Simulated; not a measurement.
# SrSi6, r2SCAN0: a self-consistent calculation at fixed positions

Program: an electronic-structure code (development build), plane waves with its own PAW datasets. The cell is a known structure type with other elements put in, then strained and with its atoms displaced. It was generated, and needn't be a real material.

## Input

Lengths are in Å, energies in eV and positions fractional. Keys for the starting density, mixing and convergence are left out.

```yaml
crystal:
  lattice:
    - [5.146385, -0.009218, 0.001473]
    - [-0.009218, 5.127, 0.044374]
    - [0.001473, 0.044374, 5.246871]
  atoms:
    - { symbol: Sr, position: [0.027731, 0.970121, 0.007092] }
    - { symbol: Si, position: [0.52362, 0.486311, 0.210876] }
    - { symbol: Si, position: [0.543291, 0.536419, 0.787011] }
    - { symbol: Si, position: [0.231402, 0.505861, 0.484237] }
    - { symbol: Si, position: [0.771965, 0.509107, 0.499556] }
    - { symbol: Si, position: [0.49757, 0.223643, 0.491378] }
    - { symbol: Si, position: [0.515568, 0.805621, 0.532165] }
kpoints:
  mp_grid: { grid: [2, 2, 2], shift: [0, 0, 0] }
magnetization:
  spin_polarized: false
scf:
  occupations: { method: fermi_dirac, width: 0.0108 }
hamiltonian:
  pseudopotentials: { kind: paw }
  xc: r2scan0
basis:
  ecutwfc: 500
```

## Result

The hybrid ran on the mesh above. Its free energy and density were then corrected to a 4×4×4 mesh, by adding the change that an r2SCAN run showed between the two meshes.

- Free energy: -7374.7460 eV per cell, -1053.5351 eV per atom (its zero depends on the PAW datasets)
- Valence electrons: 34
- k-points at the start of the run: 8
- Spin: not polarised

Electrons near each atom are the smooth valence density's integral over a sphere (radii in Å: Sr 1.40, Si 1.40). The spheres may overlap, only waves up to 11 Å⁻¹ are summed, and the values aren't ionic charges.

| Atom | Electrons |
|---|---|
| Sr 1 | 7.90 |
| Si 2 | 4.66 |
| Si 3 | 4.75 |
| Si 4 | 4.49 |
| Si 5 | 5.00 |
| Si 6 | 4.82 |
| Si 7 | 4.72 |

Long-wave Fourier components of the smooth valence density, as its integral over the cell times exp(-iG·r), in electrons:

| h k l | d, Å | Re | Im |
|---|---|---|---|
| 0 0 1 | 5.246 | -2.22 | -0.19 |
| 1 0 0 | 5.146 | -2.80 | 0.10 |
| 0 1 0 | 5.126 | -2.21 | 1.86 |
| 0 1 1 | 3.698 | 6.39 | 1.14 |
| 1 0 1 | 3.675 | 7.27 | -1.46 |
| 1 0 -1 | 3.673 | 8.30 | -0.48 |
| 1 -1 0 | 3.639 | 7.62 | -2.55 |
| 0 1 -1 | 3.636 | 8.25 | 0.98 |
| 1 1 0 | 3.625 | 7.27 | -0.71 |
| 1 -1 -1 | 3.006 | 5.68 | -1.42 |
| 1 1 1 | 3.000 | 6.67 | -0.56 |
| 1 -1 1 | 2.974 | 4.57 | -1.74 |
| 1 1 -1 | 2.965 | 4.67 | 0.31 |
| 0 0 2 | 2.623 | 5.51 | -0.42 |

This state isn't known to be the ground state.
